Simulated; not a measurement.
# In8, PBE: a self-consistent calculation at fixed positions

Program: an electronic-structure code (development build), plane waves with its own PAW datasets. The cell is strained, with displaced atoms. It was generated, and needn't be a real material.

## Input

Lengths are in Å, energies in eV and positions fractional. Keys for the starting density, mixing and convergence are left out.

```yaml
crystal:
  lattice:
    - [0.004534, 3.181017, 4.959579]
    - [6.3609, 0.033052, -0.01576]
    - [3.208968, 3.367389, -5.079064]
  atoms:
    - { symbol: In, position: [0.995746, 0.980199, 0.974484] }
    - { symbol: In, position: [0.980533, 0.980512, 0.53176] }
    - { symbol: In, position: [0.036786, 0.51677, 0.044347] }
    - { symbol: In, position: [0.039446, 0.481483, 0.507294] }
    - { symbol: In, position: [0.487001, 0.271133, 0.483698] }
    - { symbol: In, position: [0.493516, 0.29172, 0.957698] }
    - { symbol: In, position: [0.489057, 0.77119, 0.508968] }
    - { symbol: In, position: [0.498242, 0.77862, 0.98614] }
kpoints:
  mp_grid: { grid: [4, 4, 3], shift: [0.5, 0.5, 0.0] }
magnetization:
  spin_polarized: false
scf:
  occupations: { method: fermi_dirac }
  lower_state_search: "off"
hamiltonian:
  pseudopotentials: { kind: paw }
  xc: pbe
basis:
  ecutwfc: 420
```

## Result

- Free energy: -44781.9195 eV per cell, -5597.7399 eV per atom (its zero depends on the PAW datasets)
- Energy extrapolated to zero smearing: -44781.8553 eV per cell
- Valence electrons: 104
- k-points at the start of the run: 24
- Spin: not polarised

Electrons near each atom are the smooth valence density's integral over a sphere (radii in Å: In 1.40). The spheres may overlap, only waves up to 11 Å⁻¹ are summed, and the values aren't ionic charges.

| Atom | Electrons |
|---|---|
| In 1 | 11.45 |
| In 2 | 11.41 |
| In 3 | 11.47 |
| In 4 | 11.43 |
| In 5 | 11.44 |
| In 6 | 11.39 |
| In 7 | 11.39 |
| In 8 | 11.41 |

Long-wave Fourier components of the smooth valence density, as its integral over the cell times exp(-iG·r), in electrons:

| h k l | d, Å | Re | Im |
|---|---|---|---|
| 0 0 1 | 5.558 | -0.67 | 4.65 |
| 0 1 1 | 5.548 | -0.31 | 8.79 |
| 0 1 0 | 5.494 | -0.89 | 2.71 |
| 1 0 0 | 5.388 | -0.61 | -5.62 |
| 1 0 -1 | 5.013 | 0.84 | 2.09 |
| 1 1 0 | 4.315 | 0.59 | 8.19 |
| 1 -1 -1 | 4.312 | 0.24 | -8.67 |
| 1 1 1 | 3.533 | 1.43 | 5.64 |
| 1 -1 0 | 3.504 | 1.61 | 3.54 |
| 1 -1 -2 | 3.318 | -4.75 | -1.58 |
| 1 1 -1 | 3.296 | 1.34 | -4.39 |
| 1 0 1 | 3.264 | -0.52 | -1.12 |
| 0 1 2 | 3.217 | 5.30 | 6.05 |
| 0 1 -1 | 3.186 | -0.24 | -2.26 |

This state isn't known to be the ground state.
